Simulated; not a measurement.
# Ag2CuCl4, r2SCAN: a self-consistent calculation at fixed positions

Program: an electronic-structure code (development build), plane waves with its own PAW datasets. The cell is a known structure type with other elements put in, at an estimated volume. It was generated, and needn't be a real material.

## Input

Lengths are in Å, energies in eV and positions fractional. Keys for the starting density, mixing and convergence are left out.

```yaml
crystal:
  lattice:
    - [0.0, 4.6894689, 0.0]
    - [4.6894689, 0.0, 0.0]
    - [2.34473395, 2.34473395, -7.52454708]
  atoms:
    - { symbol: Ag, position: [0.357, 0.357, 0.286] }
    - { symbol: Ag, position: [0.643, 0.643, 0.714] }
    - { symbol: Cu, position: [0.0, 0.0, 0.0] }
    - { symbol: Cl, position: [0.149, 0.149, 0.702] }
    - { symbol: Cl, position: [0.851, 0.851, 0.298] }
    - { symbol: Cl, position: [0.5, 0.0, 0.0] }
    - { symbol: Cl, position: [0.0, 0.5, 0.0] }
kpoints:
  mp_grid: { grid: [4, 4, 3], shift: [0.0, 0.0, 0.5] }
magnetization:
  spin_polarized: false
scf:
  occupations: { method: fermi_dirac }
  lower_state_search: "off"
hamiltonian:
  pseudopotentials: { kind: paw }
  xc: r2scan
basis:
  ecutwfc: 500
```

## Result

- Free energy: -26176.0763 eV per cell, -3739.4395 eV per atom (its zero depends on the PAW datasets)
- Energy extrapolated to zero smearing: -26176.0547 eV per cell
- Valence electrons: 85
- k-points at the start of the run: 17
- Spin: not polarised

Electrons near each atom are the smooth valence density's integral over a sphere (radii in Å: Ag 1.40, Cu 1.40, Cl 1.28). The spheres may overlap, only waves up to 11 Å⁻¹ are summed, and the values aren't ionic charges.

| Atom | Electrons |
|---|---|
| Ag 1 | 17.66 |
| Ag 2 | 17.66 |
| Cu 3 | 18.79 |
| Cl 4 | 6.21 |
| Cl 5 | 6.21 |
| Cl 6 | 6.28 |
| Cl 7 | 6.28 |

Long-wave Fourier components of the smooth valence density, as its integral over the cell times exp(-iG·r), in electrons:

| h k l | d, Å | Re | Im |
|---|---|---|---|
| 0 0 1 | 7.524 | 19.0 | 0.00 |
| 0 1 0 | 4.477 | 3.31 | 0.00 |
| 0 1 1 | 4.477 | 3.31 | 0.00 |
| 1 0 0 | 4.477 | 3.31 | 0.00 |
| 1 0 1 | 4.477 | 3.31 | 0.00 |
| 0 0 2 | 3.762 | -8.71 | 0.00 |
| 0 1 2 | 3.426 | 32.2 | 0.00 |
| 0 1 -1 | 3.426 | 32.2 | 0.00 |
| 1 0 2 | 3.426 | 32.2 | 0.00 |
| 1 0 -1 | 3.426 | 32.2 | 0.00 |
| 1 -1 0 | 3.316 | 42.0 | 0.00 |
| 1 1 1 | 3.316 | 42.0 | 0.00 |
| 1 1 0 | 3.034 | -0.43 | 0.00 |
| 1 -1 1 | 3.034 | -0.43 | 0.00 |

This state isn't known to be the ground state.
